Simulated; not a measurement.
# F6KVCs2, a composed functional: a self-consistent calculation at fixed positions

Program: an electronic-structure code (development build), plane waves with its own PAW datasets. The cell matches entry 1534152 of the Crystallography Open Database, at 1.018 times its volume per atom.

## Input

Lengths are in Å, energies in eV and positions fractional. Keys for the starting density, mixing and convergence are left out.

```yaml
crystal:
  lattice:
    - [0.0, 4.55120995, 4.55120995]
    - [4.55120995, 0.0, 4.55120995]
    - [4.55120995, 4.55120995, 0.0]
  atoms:
    - { symbol: F, position: [0.785, 0.215, 0.215] }
    - { symbol: F, position: [0.215, 0.785, 0.215] }
    - { symbol: F, position: [0.215, 0.785, 0.785] }
    - { symbol: F, position: [0.785, 0.215, 0.785] }
    - { symbol: F, position: [0.215, 0.215, 0.785] }
    - { symbol: F, position: [0.785, 0.785, 0.215] }
    - { symbol: K, position: [0.5, 0.5, 0.5] }
    - { symbol: V, position: [0.0, 0.0, 0.0] }
    - { symbol: Cs, position: [0.25, 0.25, 0.25] }
    - { symbol: Cs, position: [0.75, 0.75, 0.75] }
kpoints:
  mp_grid: { grid: [4, 4, 4], shift: [0.0, 0.0, 0.0] }
magnetization:
  spin_polarized: false
scf:
  occupations: { method: fermi_dirac }
  lower_state_search: "off"
hamiltonian:
  pseudopotentials: { kind: paw }
  xc: { exchange: slater, correlation: pbe }
basis:
  ecutwfc: 420
```

## Result

- Free energy: -19912.9788 eV per cell, -1991.2979 eV per atom (its zero depends on the PAW datasets)
- Energy extrapolated to zero smearing: -19912.7912 eV per cell
- Valence electrons: 82
- k-points at the start of the run: 8
- Spin: not polarised

Electrons near each atom are the smooth valence density's integral over a sphere (radii in Å: F 0.96, K 1.40, V 1.40, Cs 1.40). The spheres may overlap, only waves up to 11 Å⁻¹ are summed, and the values aren't ionic charges.

| Atom | Electrons |
|---|---|
| F 1 | 6.65 |
| F 2 | 6.65 |
| F 3 | 6.65 |
| F 4 | 6.65 |
| F 5 | 6.65 |
| F 6 | 6.65 |
| K 7 | 7.88 |
| V 8 | 12.93 |
| Cs 9 | 6.65 |
| Cs 10 | 6.65 |

Long-wave Fourier components of the smooth valence density, as its integral over the cell times exp(-iG·r), in electrons:

| h k l | d, Å | Re | Im |
|---|---|---|---|
| 0 0 1 | 5.255 | 12.2 | 0.00 |
| 0 1 0 | 5.255 | 12.2 | 0.00 |
| 1 0 0 | 5.255 | 12.2 | 0.00 |
| 1 1 1 | 5.255 | 12.2 | 0.00 |
| 0 1 1 | 4.551 | 20.2 | 0.00 |
| 1 0 1 | 4.551 | 20.2 | 0.00 |
| 1 1 0 | 4.551 | 20.2 | 0.00 |
| 0 1 -1 | 3.218 | 11.5 | 0.00 |
| 1 0 -1 | 3.218 | 11.5 | 0.00 |
| 1 1 2 | 3.218 | 11.5 | 0.00 |
| 1 2 1 | 3.218 | 11.5 | 0.00 |
| 1 -1 0 | 3.218 | 11.5 | 0.00 |
| 2 1 1 | 3.218 | 11.5 | 0.00 |
| 0 1 2 | 2.744 | 1.21 | 0.00 |

This state isn't known to be the ground state.
